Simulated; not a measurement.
# Rb2Cu6S4, r2SCAN: a self-consistent calculation at fixed positions

Program: an electronic-structure code (development build), plane waves with its own PAW datasets. The cell is a slab in vacuum. It was generated, and needn't be a real material.

## Input

Lengths are in Å, energies in eV and positions fractional. Keys for the starting density, mixing and convergence are left out.

```yaml
crystal:
  lattice:
    - [3.996141, 0.0, 0.0]
    - [0.018673, -8.483278, 0.0]
    - [0.0, 0.0, 22.50422137]
  atoms:
    - { symbol: Rb, position: [0.730741, 0.244448, 0.58885041] }
    - { symbol: Rb, position: [0.669173, 0.135739, 0.41907647] }
    - { symbol: Cu, position: [0.213713, 0.59206, 0.57126151] }
    - { symbol: Cu, position: [0.206084, 0.761898, 0.4383492] }
    - { symbol: Cu, position: [0.251928, 0.85323, 0.62229309] }
    - { symbol: Cu, position: [0.339812, 0.466716, 0.37770691] }
    - { symbol: Cu, position: [0.776732, 0.817161, 0.52892144] }
    - { symbol: Cu, position: [0.804228, 0.574041, 0.46829373] }
    - { symbol: S, position: [0.202962, 0.447495, 0.49898641] }
    - { symbol: S, position: [0.242152, 0.946275, 0.50524341] }
    - { symbol: S, position: [0.711905, 0.595585, 0.62151389] }
    - { symbol: S, position: [0.755435, 0.706011, 0.3843155] }
kpoints:
  mp_grid: { grid: [5, 2, 1], shift: [0.5, 0.0, 0.0] }
magnetization:
  spin_polarized: false
scf:
  occupations: { method: cold, width: 0.0129 }
  lower_state_search: "off"
hamiltonian:
  pseudopotentials: { kind: paw }
  xc: r2scan
efield:
  axis: 3
  dipole_correction: true
basis:
  ecutwfc: 500
```

## Result

- Free energy: -49967.1023 eV per cell, -4163.9252 eV per atom (its zero depends on the PAW datasets)
- Energy extrapolated to zero smearing: -49967.1023 eV per cell
- Valence electrons: 156
- k-points at the start of the run: 6
- Spin: not polarised

Electrons near each atom are the smooth valence density's integral over a sphere (radii in Å: Rb 1.40, Cu 1.40, S 1.32). The spheres may overlap, only waves up to 11 Å⁻¹ are summed, and the values aren't ionic charges.

| Atom | Electrons |
|---|---|
| Rb 1 | 7.46 |
| Rb 2 | 7.48 |
| Cu 3 | 18.98 |
| Cu 4 | 18.78 |
| Cu 5 | 18.03 |
| Cu 6 | 18.01 |
| Cu 7 | 18.54 |
| Cu 8 | 19.02 |
| S 9 | 5.71 |
| S 10 | 5.47 |
| S 11 | 5.27 |
| S 12 | 5.38 |

Long-wave Fourier components of the smooth valence density, as its integral over the cell times exp(-iG·r), in electrons:

| h k l | d, Å | Re | Im |
|---|---|---|---|
| 0 0 1 | 22.504 | -135 | 1.41 |
| 0 0 2 | 11.252 | 81.1 | -1.64 |
| 0 1 0 | 8.483 | -30.4 | 58.6 |
| 0 1 1 | 7.938 | 16.7 | -39.1 |
| 0 1 -1 | 7.938 | 34.6 | -65.3 |
| 0 0 3 | 7.501 | -21.2 | 0.27 |
| 0 1 2 | 6.774 | -2.12 | 18.2 |
| 0 1 -2 | 6.774 | -26.1 | 54.2 |
| 0 0 4 | 5.626 | -20.0 | 2.18 |
| 0 1 3 | 5.620 | -5.47 | -6.07 |
| 0 1 -3 | 5.620 | 8.42 | -29.9 |
| 0 1 4 | 4.689 | 3.74 | 5.14 |
| 0 1 -4 | 4.689 | 9.88 | 3.86 |
| 0 0 5 | 4.501 | 31.8 | -4.72 |

This state isn't known to be the ground state.
